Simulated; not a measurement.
# Bi2Au4O8Li2, r2SCAN: a self-consistent calculation at fixed positions

Program: an electronic-structure code (development build), plane waves with its own PAW datasets. The cell is a known structure type with other elements put in, at an estimated volume. It was generated, and needn't be a real material.

## Input

Lengths are in Å, energies in eV and positions fractional. Keys for the starting density, mixing and convergence are left out.

```yaml
crystal:
  lattice:
    - [7.130609, 0.0, 0.0]
    - [0.0, 7.130609, 0.0]
    - [0.0, 0.0, 4.494175]
  atoms:
    - { symbol: Bi, position: [0.25, 0.25, 0.4956] }
    - { symbol: Bi, position: [0.75, 0.75, 0.5044] }
    - { symbol: Au, position: [0.0, 0.0, 0.0] }
    - { symbol: Au, position: [0.5, 0.0, 0.0] }
    - { symbol: Au, position: [0.5, 0.5, 0.0] }
    - { symbol: Au, position: [0.0, 0.5, 0.0] }
    - { symbol: O, position: [0.25, 0.9778, 0.235] }
    - { symbol: O, position: [0.5222, 0.25, 0.235] }
    - { symbol: O, position: [0.25, 0.5222, 0.235] }
    - { symbol: O, position: [0.9778, 0.25, 0.235] }
    - { symbol: O, position: [0.75, 0.0222, 0.765] }
    - { symbol: O, position: [0.0222, 0.75, 0.765] }
    - { symbol: O, position: [0.75, 0.4778, 0.765] }
    - { symbol: O, position: [0.4778, 0.75, 0.765] }
    - { symbol: Li, position: [0.75, 0.25, 0.5] }
    - { symbol: Li, position: [0.25, 0.75, 0.5] }
kpoints:
  mp_grid: { grid: [3, 3, 4], shift: [0.5, 0.5, 0.5] }
magnetization:
  spin_polarized: false
scf:
  occupations: { method: gaussian, width: 0.0183 }
  lower_state_search: "off"
hamiltonian:
  pseudopotentials: { kind: paw }
  xc: r2scan
basis:
  ecutwfc: 500
```

## Result

- Free energy: -82426.4113 eV per cell, -5151.6507 eV per atom (its zero depends on the PAW datasets)
- Energy extrapolated to zero smearing: -82426.4101 eV per cell
- Valence electrons: 160
- k-points at the start of the run: 6
- Spin: not polarised

Electrons near each atom are the smooth valence density's integral over a sphere (radii in Å: Bi 1.40, Au 1.40, O 0.95, Li 1.40). The spheres may overlap, only waves up to 11 Å⁻¹ are summed, and the values aren't ionic charges.

| Atom | Electrons |
|---|---|
| Bi 1 | 12.73 |
| Bi 2 | 12.73 |
| Au 3 | 18.05 |
| Au 4 | 18.05 |
| Au 5 | 18.05 |
| Au 6 | 18.05 |
| O 7 | 5.67 |
| O 8 | 5.67 |
| O 9 | 5.67 |
| O 10 | 5.67 |
| O 11 | 5.67 |
| O 12 | 5.67 |
| O 13 | 5.67 |
| O 14 | 5.67 |
| Li 15 | 3.35 |
| Li 16 | 3.35 |

Long-wave Fourier components of the smooth valence density, as its integral over the cell times exp(-iG·r), in electrons:

| h k l | d, Å | Re | Im |
|---|---|---|---|
| 1 1 0 | 5.042 | -11.9 | 0.00 |
| 1 -1 0 | 5.042 | 11.9 | 0.00 |
| 0 0 1 | 4.494 | 37.9 | 0.00 |
| 0 1 1 | 3.802 | -17.6 | 0.00 |
| 0 1 -1 | 3.802 | 17.6 | 0.00 |
| 1 0 1 | 3.802 | -17.6 | 0.00 |
| 1 0 -1 | 3.802 | 17.6 | 0.00 |
| 0 2 0 | 3.565 | 29.8 | 0.00 |
| 2 0 0 | 3.565 | 29.8 | 0.00 |
| 1 1 1 | 3.355 | 13.9 | 0.00 |
| 1 1 -1 | 3.355 | 13.9 | 0.00 |
| 1 -1 1 | 3.355 | -13.9 | 0.00 |
| 1 -1 -1 | 3.355 | -13.9 | 0.00 |
| 0 2 1 | 2.793 | 61.8 | 0.00 |

This state isn't known to be the ground state.
